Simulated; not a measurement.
# P2As2O8, a composed functional: a self-consistent calculation at fixed positions

Program: an electronic-structure code (development build), plane waves with its own PAW datasets. The cell is a known structure type with other elements put in, then strained and with its atoms displaced. It was generated, and needn't be a real material.

## Input

Lengths are in Å, energies in eV and positions fractional. Keys for the starting density, mixing and convergence are left out.

```yaml
crystal:
  lattice:
    - [0.036537, 4.969347, 0.01721]
    - [4.872235, 0.036537, -0.012732]
    - [2.469047, 2.483124, -5.656051]
  atoms:
    - { symbol: P, position: [0.500108, 0.493497, 0.002032] }
    - { symbol: P, position: [0.246065, 0.753647, 0.511849] }
    - { symbol: As, position: [0.00252, 0.013302, 0.999084] }
    - { symbol: As, position: [0.741744, 0.249055, 0.501821] }
    - { symbol: O, position: [0.233304, 0.292586, 0.836839] }
    - { symbol: O, position: [0.053141, 0.170414, 0.336784] }
    - { symbol: O, position: [0.930816, 0.857009, 0.838237] }
    - { symbol: O, position: [0.609936, 0.471593, 0.342838] }
    - { symbol: O, position: [0.525686, 0.962994, 0.66408] }
    - { symbol: O, position: [0.686908, 0.053943, 0.167911] }
    - { symbol: O, position: [0.80996, 0.392835, 0.66773] }
    - { symbol: O, position: [0.141335, 0.784207, 0.160627] }
kpoints:
  mp_grid: { grid: [4, 4, 3], shift: [0.0, 0.0, 0.5] }
magnetization:
  spin_polarized: false
scf:
  occupations: { method: fermi_dirac }
  lower_state_search: "off"
hamiltonian:
  pseudopotentials: { kind: paw }
  xc: { exchange: { slater: 0.64, rpw86: 0.36 }, correlation: pbe }
total_charge: 1
basis:
  ecutwfc: 420
```

## Result

- Free energy: -15490.0581 eV per cell, -1290.8382 eV per atom (its zero depends on the PAW datasets)
- Energy extrapolated to zero smearing: -15489.9460 eV per cell
- Valence electrons: 87
- k-points at the start of the run: 26
- Spin: not polarised

Electrons near each atom are the smooth valence density's integral over a sphere (radii in Å: P 1.39, As 1.40, O 0.95). The spheres may overlap, only waves up to 11 Å⁻¹ are summed, and the values aren't ionic charges.

| Atom | Electrons |
|---|---|
| P 1 | 3.36 |
| P 2 | 3.38 |
| As 3 | 18.28 |
| As 4 | 18.45 |
| O 5 | 5.85 |
| O 6 | 5.65 |
| O 7 | 5.65 |
| O 8 | 5.84 |
| O 9 | 5.87 |
| O 10 | 5.71 |
| O 11 | 5.68 |
| O 12 | 5.75 |

Long-wave Fourier components of the smooth valence density, as its integral over the cell times exp(-iG·r), in electrons:

| h k l | d, Å | Re | Im |
|---|---|---|---|
| 0 0 1 | 5.658 | -0.03 | 0.56 |
| 1 0 0 | 4.561 | 12.9 | 14.2 |
| 1 0 1 | 4.538 | 14.5 | -14.6 |
| 0 1 1 | 4.483 | 14.7 | 12.9 |
| 0 1 0 | 4.466 | 15.6 | -15.5 |
| 1 1 1 | 3.505 | -1.05 | -2.34 |
| 1 -1 0 | 3.453 | 0.57 | -1.52 |
| 1 0 -1 | 3.015 | 13.2 | -12.8 |
| 1 0 2 | 2.994 | 11.7 | 12.0 |
| 0 1 2 | 2.990 | 11.7 | -12.7 |
| 1 1 0 | 2.981 | 23.9 | 0.03 |
| 1 1 2 | 2.978 | 24.7 | -0.19 |
| 0 1 -1 | 2.975 | 11.7 | 12.4 |
| 1 -1 -1 | 2.959 | 23.7 | 1.63 |

This state isn't known to be the ground state.
